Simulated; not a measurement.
# Cd2C2O6, a composed functional: a self-consistent calculation at fixed positions

Program: an electronic-structure code (development build), plane waves with its own PAW datasets. The cell is a known structure type with other elements put in, then strained and with its atoms displaced. It was generated, and needn't be a real material.

## Input

Lengths are in Å, energies in eV and positions fractional. Keys for the starting density, mixing and convergence are left out.

```yaml
crystal:
  lattice:
    - [4.893759, -0.090363, -0.032946]
    - [-2.525136, 4.399775, 0.050073]
    - [-2.50883, 1.538948, 5.472338]
  atoms:
    - { symbol: Cd, position: [0.016584, 0.000924, 0.010354] }
    - { symbol: Cd, position: [0.505106, 0.508464, 0.513632] }
    - { symbol: C, position: [0.251477, 0.750211, 0.738103] }
    - { symbol: C, position: [0.757178, 0.261965, 0.254713] }
    - { symbol: O, position: [0.520679, 0.749715, 0.749647] }
    - { symbol: O, position: [0.254436, 0.041101, 0.740555] }
    - { symbol: O, position: [0.98421, 0.469643, 0.760673] }
    - { symbol: O, position: [0.462006, 0.233406, 0.233356] }
    - { symbol: O, position: [0.747217, 0.942973, 0.262676] }
    - { symbol: O, position: [0.029518, 0.553936, 0.234215] }
kpoints:
  mp_grid: { grid: [3, 3, 2], shift: [0, 0, 0] }
magnetization:
  spin_polarized: false
scf:
  occupations: { method: fermi_dirac }
hamiltonian:
  pseudopotentials: { kind: paw }
  xc:
    exchange: hjs_pbesol
    correlation: pbesol
    exx: { coeff: 0.171, omega: 0.161 }
basis:
  ecutwfc: 420
```

## Result

The hybrid ran on the mesh above. Its free energy and density were then corrected to a 5×4×4 mesh, by adding the change that a PBEsol run showed between the two meshes.

- Free energy: -20262.7294 eV per cell, -2026.2729 eV per atom (its zero depends on the PAW datasets)
- Valence electrons: 84
- k-points at the start of the run: 10
- Spin: not polarised

Electrons near each atom are the smooth valence density's integral over a sphere (radii in Å: Cd 1.40, C 1.06, O 0.95). The spheres may overlap, only waves up to 11 Å⁻¹ are summed, and the values aren't ionic charges.

| Atom | Electrons |
|---|---|
| Cd 1 | 18.84 |
| Cd 2 | 18.75 |
| C 3 | 5.10 |
| C 4 | 4.65 |
| O 5 | 5.94 |
| O 6 | 5.73 |
| O 7 | 5.86 |
| O 8 | 5.89 |
| O 9 | 5.65 |
| O 10 | 5.81 |

Long-wave Fourier components of the smooth valence density, as its integral over the cell times exp(-iG·r), in electrons:

| h k l | d, Å | Re | Im |
|---|---|---|---|
| 0 0 1 | 5.444 | 0.42 | 0.42 |
| 1 -1 -1 | 4.207 | 0.97 | -2.28 |
| 0 1 0 | 4.190 | 0.33 | 2.04 |
| 1 0 0 | 4.063 | -0.14 | -2.12 |
| 0 1 1 | 3.865 | 19.9 | -4.23 |
| 1 -1 0 | 3.797 | 19.8 | -1.67 |
| 1 0 -1 | 3.740 | 19.1 | 0.26 |
| 1 -1 -2 | 3.000 | 37.8 | 2.92 |
| 0 1 -1 | 2.955 | 33.0 | 1.07 |
| 1 0 1 | 2.922 | 36.1 | -4.12 |
| 0 0 2 | 2.722 | -3.28 | -4.92 |
| 0 1 2 | 2.631 | -0.46 | 0.29 |
| 1 -1 1 | 2.584 | -2.09 | -2.20 |
| 1 0 -2 | 2.583 | 2.02 | -1.21 |

This state isn't known to be the ground state.
